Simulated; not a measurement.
# Cs2Ag10Pb4, r2SCAN: a self-consistent calculation at fixed positions

Program: an electronic-structure code (development build), plane waves with its own PAW datasets. The cell is a known structure type with other elements put in, at an estimated volume. It was generated, and needn't be a real material.

## Input

Lengths are in Å, energies in eV and positions fractional. Keys for the starting density, mixing and convergence are left out.

```yaml
crystal:
  lattice:
    - [0.0, 7.732109, 0.0]
    - [7.732109, 0.0, 0.0]
    - [3.866055, 3.866055, -6.665611]
  atoms:
    - { symbol: Cs, position: [0.25, 0.25, 0.5] }
    - { symbol: Cs, position: [0.75, 0.75, 0.5] }
    - { symbol: Ag, position: [0.0, 0.0, 0.0] }
    - { symbol: Ag, position: [0.5, 0.5, 0.0] }
    - { symbol: Pb, position: [0.658, 0.158, 0.0] }
    - { symbol: Pb, position: [0.158, 0.342, 0.0] }
    - { symbol: Pb, position: [0.342, 0.842, 0.0] }
    - { symbol: Pb, position: [0.842, 0.658, 0.0] }
    - { symbol: Ag, position: [0.028, 0.528, 0.27] }
    - { symbol: Ag, position: [0.528, 0.702, 0.27] }
    - { symbol: Ag, position: [0.702, 0.202, 0.27] }
    - { symbol: Ag, position: [0.202, 0.028, 0.27] }
    - { symbol: Ag, position: [0.472, 0.298, 0.73] }
    - { symbol: Ag, position: [0.972, 0.472, 0.73] }
    - { symbol: Ag, position: [0.798, 0.972, 0.73] }
    - { symbol: Ag, position: [0.298, 0.798, 0.73] }
kpoints:
  mp_grid: { grid: [3, 3, 3], shift: [0.0, 0.0, 0.5] }
magnetization:
  spin_polarized: false
scf:
  occupations: { method: fermi_dirac }
  lower_state_search: "off"
hamiltonian:
  pseudopotentials: { kind: paw }
  xc: r2scan
basis:
  ecutwfc: 500
```

## Result

- Free energy: -135086.9371 eV per cell, -8442.9336 eV per atom (its zero depends on the PAW datasets)
- Energy extrapolated to zero smearing: -135086.8335 eV per cell
- Valence electrons: 264
- k-points at the start of the run: 6
- Spin: not polarised

Electrons near each atom are the smooth valence density's integral over a sphere (radii in Å: Cs 1.40, Ag 1.40, Pb 1.40). The spheres may overlap, only waves up to 11 Å⁻¹ are summed, and the values aren't ionic charges.

| Atom | Electrons |
|---|---|
| Cs 1 | 6.75 |
| Cs 2 | 6.75 |
| Ag 3 | 18.07 |
| Ag 4 | 18.07 |
| Pb 5 | 12.18 |
| Pb 6 | 12.18 |
| Pb 7 | 12.18 |
| Pb 8 | 12.18 |
| Ag 9 | 18.03 |
| Ag 10 | 18.03 |
| Ag 11 | 18.03 |
| Ag 12 | 18.03 |
| Ag 13 | 18.03 |
| Ag 14 | 18.03 |
| Ag 15 | 18.03 |
| Ag 16 | 18.03 |

Long-wave Fourier components of the smooth valence density, as its integral over the cell times exp(-iG·r), in electrons:

| h k l | d, Å | Re | Im |
|---|---|---|---|
| 0 0 1 | 6.666 | 51.8 | 0.00 |
| 1 1 1 | 5.467 | -3.83 | 0.00 |
| 1 -1 0 | 5.467 | -3.83 | 0.00 |
| 1 1 0 | 4.227 | 13.0 | 0.00 |
| 1 1 2 | 4.227 | 13.0 | 0.00 |
| 1 -1 1 | 4.227 | 13.0 | 0.00 |
| 1 -1 -1 | 4.227 | 13.0 | 0.00 |
| 0 2 1 | 3.866 | -31.0 | 0.00 |
| 2 0 1 | 3.866 | -31.0 | 0.00 |
| 1 2 2 | 3.347 | -29.0 | 0.00 |
| 1 -2 -1 | 3.347 | 29.0 | 0.00 |
| 2 1 2 | 3.347 | 29.0 | 0.00 |
| 2 -1 1 | 3.347 | -29.0 | 0.00 |
| 1 2 1 | 3.347 | -29.0 | 0.00 |

This state isn't known to be the ground state.
